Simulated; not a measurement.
# W2Mg2, r2SCAN with spin-orbit coupling: a self-consistent calculation at fixed positions

Program: an electronic-structure code (development build), plane waves with its own PAW datasets. The cell is strained, with displaced atoms. It was generated, and needn't be a real material.

## Input

Lengths are in Å, energies in eV and positions fractional. Keys for the starting density, mixing and convergence are left out.

```yaml
crystal:
  lattice:
    - [4.748613, -0.060678, -0.066541]
    - [-0.073384, 5.4849, -0.009119]
    - [-0.041196, -0.008294, 4.976998]
  atoms:
    - { symbol: W, position: [0.046891, 0.165195, 0.243479] }
    - { symbol: W, position: [0.978414, 0.828806, 0.72659] }
    - { symbol: Mg, position: [0.468934, 0.681942, 0.24454] }
    - { symbol: Mg, position: [0.504231, 0.270218, 0.74878] }
kpoints:
  mp_grid: { grid: [4, 4, 4], shift: [0.5, 0.5, 0.5] }
magnetization:
  noncollinear: true
  spin_orbit: true
scf:
  occupations: { method: fermi_dirac, width: 0.0259 }
hamiltonian:
  pseudopotentials: { kind: paw_fr }
  xc: r2scan
basis:
  ecutwfc: 500
```

## Result

- Free energy: -24588.7263 eV per cell, -6147.1816 eV per atom (its zero depends on the PAW datasets)
- Energy extrapolated to zero smearing: -24588.7220 eV per cell
- Valence electrons: 48
- k-points at the start of the run: 32
- Spin: spinor wavefunctions, with every site's spin moment under 0.01 μB

Electrons near each atom are the smooth valence density's integral over a sphere (radii in Å: W 1.40, Mg 1.40). The spheres may overlap, only waves up to 11 Å⁻¹ are summed, and the values aren't ionic charges.

| Atom | Electrons |
|---|---|
| W 1 | 11.77 |
| W 2 | 11.77 |
| Mg 3 | 8.60 |
| Mg 4 | 8.61 |

Long-wave Fourier components of the smooth valence density, as its integral over the cell times exp(-iG·r), in electrons:

| h k l | d, Å | Re | Im |
|---|---|---|---|
| 0 1 0 | 5.484 | 6.54 | -0.51 |
| 0 0 1 | 4.976 | -0.94 | -0.11 |
| 1 0 0 | 4.747 | 4.02 | -3.08 |
| 0 1 -1 | 3.692 | 0.10 | -3.05 |
| 0 1 1 | 3.678 | -1.13 | 0.74 |
| 1 -1 0 | 3.636 | 14.2 | -1.32 |
| 1 1 0 | 3.543 | 10.7 | 1.03 |
| 1 0 -1 | 3.474 | 4.10 | -0.37 |
| 1 0 1 | 3.397 | -6.17 | -0.26 |
| 1 -1 -1 | 2.957 | -24.4 | 3.28 |
| 1 -1 1 | 2.916 | 23.4 | -0.67 |
| 1 1 -1 | 2.913 | 25.3 | 0.74 |
| 1 1 1 | 2.861 | -25.3 | -3.61 |
| 0 2 0 | 2.742 | -17.4 | -3.63 |

A later search on this cell and these settings reached a lower state, so the state above isn't the ground state.
